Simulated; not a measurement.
# In2Li2O3, PBE0: a self-consistent calculation at fixed positions

Program: an electronic-structure code (development build), plane waves with its own PAW datasets. The cell is a crystal's, with a point defect. It was generated, and needn't be a real material.

## Input

Lengths are in Å, energies in eV and positions fractional. Keys for the starting density, mixing and convergence are left out.

```yaml
crystal:
  lattice:
    - [-0.006498, 4.372599, 0.00967]
    - [4.365529, -0.006498, -0.001056]
    - [2.180643, 2.172727, -4.660211]
  atoms:
    - { symbol: In, position: [0.998518, 0.009142, 0.01949] }
    - { symbol: In, position: [0.736241, 0.267404, 0.502084] }
    - { symbol: Li, position: [0.496028, 0.480578, 0.017045] }
    - { symbol: Li, position: [0.288031, 0.778814, 0.489516] }
    - { symbol: O, position: [0.269369, 0.287133, 0.512497] }
    - { symbol: O, position: [0.999164, 0.52137, 0.013851] }
    - { symbol: O, position: [0.760753, 0.787162, 0.476506] }
kpoints:
  mp_grid: { grid: [3, 3, 2], shift: [0, 0, 0] }
magnetization:
  spin_polarized: false
scf:
  occupations: { method: fermi_dirac, width: 0.147 }
hamiltonian:
  pseudopotentials: { kind: paw }
  xc: pbe0
total_charge: -1
basis:
  ecutwfc: 420
```

## Result

The hybrid ran on the mesh above. Its free energy and density were then corrected to a 5×5×4 mesh, by adding the change that a PBE run showed between the two meshes.

- Free energy: -13305.0318 eV per cell, -1900.7188 eV per atom (its zero depends on the PAW datasets)
- Valence electrons: 51
- k-points at the start of the run: 10
- Spin: not polarised

Electrons near each atom are the smooth valence density's integral over a sphere (radii in Å: In 1.40, Li 1.40, O 0.95). The spheres may overlap, only waves up to 11 Å⁻¹ are summed, and the values aren't ionic charges.

| Atom | Electrons |
|---|---|
| In 1 | 11.74 |
| In 2 | 11.74 |
| Li 3 | 2.86 |
| Li 4 | 3.09 |
| O 5 | 5.75 |
| O 6 | 5.73 |
| O 7 | 5.76 |

Long-wave Fourier components of the smooth valence density, as its integral over the cell times exp(-iG·r), in electrons:

| h k l | d, Å | Re | Im |
|---|---|---|---|
| 0 0 1 | 4.665 | -5.29 | -2.24 |
| 1 0 0 | 3.966 | 10.6 | 7.13 |
| 0 1 1 | 3.955 | 4.06 | 6.19 |
| 0 1 0 | 3.953 | 1.45 | -7.17 |
| 1 0 1 | 3.953 | 14.5 | -8.38 |
| 1 -1 0 | 3.094 | 4.63 | -0.40 |
| 1 1 1 | 3.085 | 4.18 | -1.95 |
| 1 -1 -1 | 2.583 | 4.14 | 0.67 |
| 1 1 0 | 2.576 | 4.55 | 2.30 |
| 1 -1 1 | 2.574 | 4.28 | -1.20 |
| 1 1 2 | 2.570 | 4.55 | 0.37 |
| 1 0 -1 | 2.539 | 9.15 | -3.65 |
| 0 1 2 | 2.533 | -1.81 | -4.87 |
| 0 1 -1 | 2.532 | 0.19 | 5.10 |

This state isn't known to be the ground state.
